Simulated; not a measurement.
# Ce2Pt2Si4, a composed functional +U: a self-consistent calculation at fixed positions

Program: an electronic-structure code (development build), plane waves with its own PAW datasets. The cell is strained, with displaced atoms. It was generated, and needn't be a real material.

## Input

Lengths are in Å, energies in eV and positions fractional. Keys for the starting density, mixing and convergence are left out.

```yaml
crystal:
  lattice:
    - [4.257477, 0.002824, -0.014605]
    - [2.123234, -8.30312, -0.017559]
    - [0.014435, -0.0052, -4.209779]
  atoms:
    - { symbol: Ce, position: [0.092884, 0.801521, 0.799467] }
    - { symbol: Ce, position: [0.85076, 0.24765, 0.286845] }
    - { symbol: Pt, position: [0.287107, 0.33721, 0.766649] }
    - { symbol: Pt, position: [0.722577, 0.614946, 0.234225] }
    - { symbol: Si, position: [0.733585, 0.504801, 0.706797] }
    - { symbol: Si, position: [0.27372, 0.466051, 0.224599] }
    - { symbol: Si, position: [0.49626, 0.106183, 0.704142] }
    - { symbol: Si, position: [0.5547, 0.912213, 0.247405] }
kpoints:
  mp_grid: { grid: [4, 2, 4], shift: [0.5, 0.5, 0.0] }
magnetization:
  spin_polarized: false
scf:
  occupations: { method: cold, width: 0.02 }
hamiltonian:
  pseudopotentials: { kind: paw }
  xc: { exchange: rpw86, correlation: pbe }
  hubbard:
    projectors: all-electron-ortho-atomic
    sites: [{ species: Ce, l: f, u_eff: 2.71 }]
basis:
  ecutwfc: 420
```

## Result

- Free energy: -41060.0939 eV per cell, -5132.5117 eV per atom (its zero depends on the PAW datasets)
- Energy extrapolated to zero smearing: -41060.0939 eV per cell
- Valence electrons: 76
- k-points at the start of the run: 16
- Spin: not polarised

Electrons near each atom are the smooth valence density's integral over a sphere (radii in Å: Ce 1.40, Pt 1.40, Si 1.40). The spheres may overlap, only waves up to 11 Å⁻¹ are summed, and the values aren't ionic charges.

| Atom | Electrons |
|---|---|
| Ce 1 | 9.28 |
| Ce 2 | 9.50 |
| Pt 3 | 17.78 |
| Pt 4 | 17.48 |
| Si 5 | 4.08 |
| Si 6 | 4.12 |
| Si 7 | 4.34 |
| Si 8 | 3.39 |

Eigenvalues of the Hubbard occupation matrices (for one spin):

- Ce 1 4f: 0.01 0.01 0.01 0.02 0.03 0.05 0.36
- Ce 2 4f: 0.01 0.02 0.04 0.04 0.06 0.11 0.20

Long-wave Fourier components of the smooth valence density, as its integral over the cell times exp(-iG·r), in electrons:

| h k l | d, Å | Re | Im |
|---|---|---|---|
| 0 1 0 | 8.305 | -19.0 | -4.74 |
| 0 0 1 | 4.210 | 2.50 | -0.37 |
| 0 2 0 | 4.152 | -11.7 | 3.25 |
| 1 0 0 | 4.125 | -0.14 | 2.73 |
| 1 1 0 | 4.123 | -9.31 | -0.96 |
| 0 1 1 | 3.759 | 8.13 | 7.91 |
| 0 1 -1 | 3.751 | -10.6 | -1.37 |
| 1 -1 0 | 3.377 | 13.7 | -5.71 |
| 1 2 0 | 3.373 | 17.1 | 7.53 |
| 0 2 1 | 2.960 | -20.8 | -4.32 |
| 1 1 1 | 2.956 | -21.3 | -0.25 |
| 1 0 1 | 2.955 | 25.2 | -1.78 |
| 0 2 -1 | 2.953 | 19.4 | 6.74 |
| 1 0 -1 | 2.938 | -24.3 | -2.44 |

This state isn't known to be the ground state.
